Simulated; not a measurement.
# Ni4La4Cd2, BLYP: a self-consistent calculation at fixed positions

Program: an electronic-structure code (development build), plane waves with its own PAW datasets. The cell is a known structure type with other elements put in, at an estimated volume. It was generated, and needn't be a real material.

## Input

Lengths are in Å, energies in eV and positions fractional. Keys for the starting density, mixing and convergence are left out.

```yaml
crystal:
  lattice:
    - [7.521715, 0.0, 0.0]
    - [0.0, 7.521715, 0.0]
    - [0.0, 0.0, 3.805662]
  atoms:
    - { symbol: Ni, position: [0.38158, 0.88158, 0.0] }
    - { symbol: Ni, position: [0.11842, 0.38158, 0.0] }
    - { symbol: Ni, position: [0.61842, 0.11842, 0.0] }
    - { symbol: Ni, position: [0.88158, 0.61842, 0.0] }
    - { symbol: La, position: [0.17634, 0.67634, 0.5] }
    - { symbol: La, position: [0.32366, 0.17634, 0.5] }
    - { symbol: La, position: [0.82366, 0.32366, 0.5] }
    - { symbol: La, position: [0.67634, 0.82366, 0.5] }
    - { symbol: Cd, position: [0.0, 0.0, 0.0] }
    - { symbol: Cd, position: [0.5, 0.5, 0.0] }
kpoints:
  mp_grid: { grid: [3, 3, 5], shift: [0.5, 0.5, 0.0] }
magnetization:
  spin_polarized: false
scf:
  occupations: { method: fermi_dirac }
  lower_state_search: "off"
hamiltonian:
  pseudopotentials: { kind: paw }
  xc: blyp
basis:
  ecutwfc: 420
```

## Result

- Free energy: -65013.3329 eV per cell, -6501.3333 eV per atom (its zero depends on the PAW datasets)
- Energy extrapolated to zero smearing: -65013.2191 eV per cell
- Valence electrons: 156
- k-points at the start of the run: 9
- Spin: not polarised

Electrons near each atom are the smooth valence density's integral over a sphere (radii in Å: Ni 1.38, La 1.40, Cd 1.40). The spheres may overlap, only waves up to 11 Å⁻¹ are summed, and the values aren't ionic charges.

| Atom | Electrons |
|---|---|
| Ni 1 | 17.67 |
| Ni 2 | 17.67 |
| Ni 3 | 17.67 |
| Ni 4 | 17.67 |
| La 5 | 8.32 |
| La 6 | 8.32 |
| La 7 | 8.32 |
| La 8 | 8.32 |
| Cd 9 | 18.90 |
| Cd 10 | 18.90 |

Long-wave Fourier components of the smooth valence density, as the integral over the cell of the density times exp(-iG·r), in electrons:

| h k l | d, Å | Re | Im |
|---|---|---|---|
| 1 1 0 | 5.319 | -6.82 | 0.00 |
| 1 -1 0 | 5.319 | -6.82 | 0.00 |
| 0 0 1 | 3.806 | 68.6 | 0.00 |
| 0 2 0 | 3.761 | 22.2 | 0.00 |
| 2 0 0 | 3.761 | 22.2 | 0.00 |
| 1 2 0 | 3.364 | 25.1 | 0.00 |
| 1 -2 0 | 3.364 | -25.1 | 0.00 |
| 2 1 0 | 3.364 | -25.1 | 0.00 |
| 2 -1 0 | 3.364 | 25.1 | 0.00 |
| 1 1 1 | 3.095 | 0.87 | 0.00 |
| 1 1 -1 | 3.095 | 0.87 | 0.00 |
| 1 -1 1 | 3.095 | 0.87 | 0.00 |
| 1 -1 -1 | 3.095 | 0.87 | 0.00 |
| 0 2 1 | 2.675 | 36.7 | 0.00 |

This state isn't known to be the ground state. Spin polarisation was switched off, and a magnetic state may lie much lower.
